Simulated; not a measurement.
# MgCNi3FeO3La, a composed functional +U: a self-consistent calculation at fixed positions

Program: an electronic-structure code (development build), plane waves with its own PAW datasets. The cell is a stack of two films. It was generated, and needn't be a real material.

## Input

Lengths are in Å, energies in eV and positions fractional. Keys for the starting density, mixing and convergence are left out.

```yaml
crystal:
  lattice:
    - [3.815108, -0.004091, 0.006334]
    - [-0.004091, 3.821816, -0.005582]
    - [0.014295, -0.012597, 8.598641]
  atoms:
    - { symbol: Mg, position: [0.801513, 0.082152, 0.311162] }
    - { symbol: C, position: [0.331644, 0.593173, 0.086633] }
    - { symbol: Ni, position: [0.857416, 0.533323, 0.098108], spin: 2.0 }
    - { symbol: Ni, position: [0.285538, 0.067312, 0.120985], spin: 2.0 }
    - { symbol: Ni, position: [0.287497, 0.610215, 0.310681], spin: 2.0 }
    - { symbol: Fe, position: [0.679981, 0.782862, 0.857612], spin: 4.0 }
    - { symbol: O, position: [0.166298, 0.745927, 0.823797] }
    - { symbol: O, position: [0.714506, 0.197711, 0.83589] }
    - { symbol: O, position: [0.661315, 0.742734, 0.590442] }
    - { symbol: La, position: [0.175207, 0.206005, 0.617527] }
kpoints:
  mp_grid: { grid: [5, 5, 2], shift: [0.0, 0.5, 0.5] }
magnetization:
  spin_polarized: true
scf:
  occupations: { method: gaussian, width: 0.0975 }
hamiltonian:
  pseudopotentials: { kind: paw }
  xc: { exchange: slater, correlation: lda }
  hubbard:
    projectors: all-electron-ortho-atomic
    sites:
      - { species: Fe, l: d, u_eff: 3.28 }
      - { species: Ni, l: d, u_eff: 2.85 }
basis:
  ecutwfc: 420
```

## Result

- Free energy: -31619.5447 eV per cell, -3161.9545 eV per atom (its zero depends on the PAW datasets)
- Energy extrapolated to zero smearing: -31619.5359 eV per cell
- Valence electrons: 113
- k-points at the start of the run: 25
- Spin: collinear
- Total spin moment of the cell: about 3.0 μB

Electrons near each atom are the smooth valence density's integral over a sphere (radii in Å: Mg 1.40, C 1.06, Ni 1.38, Fe 1.40, O 0.95, La 1.40). The spheres may overlap, only waves up to 11 Å⁻¹ are summed, and the values aren't ionic charges. The spin moments are the program's own, from other spheres that don't overlap.

| Atom | Electrons | Spin moment, μB |
|---|---|---|
| Mg 1 | 9.21 | 0.00 |
| C 2 | 3.89 | -0.01 |
| Ni 3 | 18.22 | 0.06 |
| Ni 4 | 18.15 | 0.01 |
| Ni 5 | 17.88 | -0.01 |
| Fe 6 | 16.96 | 2.19 |
| O 7 | 5.63 | -0.06 |
| O 8 | 5.77 | 0.10 |
| O 9 | 5.50 | 0.01 |
| La 10 | 8.18 | 0.01 |

Long-wave Fourier components of the smooth valence density, as its integral over the cell times exp(-iG·r), in electrons:

| h k l | d, Å | Re | Im |
|---|---|---|---|
| 0 0 1 | 8.599 | 23.1 | -17.1 |
| 0 0 2 | 4.299 | -15.6 | -5.92 |
| 0 1 0 | 3.822 | -2.67 | 16.6 |
| 1 0 0 | 3.815 | -0.37 | -1.38 |
| 0 1 -1 | 3.496 | 4.87 | -4.50 |
| 1 0 1 | 3.491 | -16.8 | 2.83 |
| 0 1 1 | 3.489 | -6.14 | 12.6 |
| 1 0 -1 | 3.483 | 21.1 | 11.0 |
| 0 0 3 | 2.866 | -9.53 | -5.00 |
| 0 1 -2 | 2.861 | 12.6 | -5.27 |
| 1 0 2 | 2.858 | -8.61 | -1.81 |
| 0 1 2 | 2.852 | -17.7 | -2.58 |
| 1 0 -2 | 2.849 | 12.7 | 13.8 |
| 1 -1 0 | 2.703 | -2.77 | 3.49 |

This state isn't known to be the ground state.
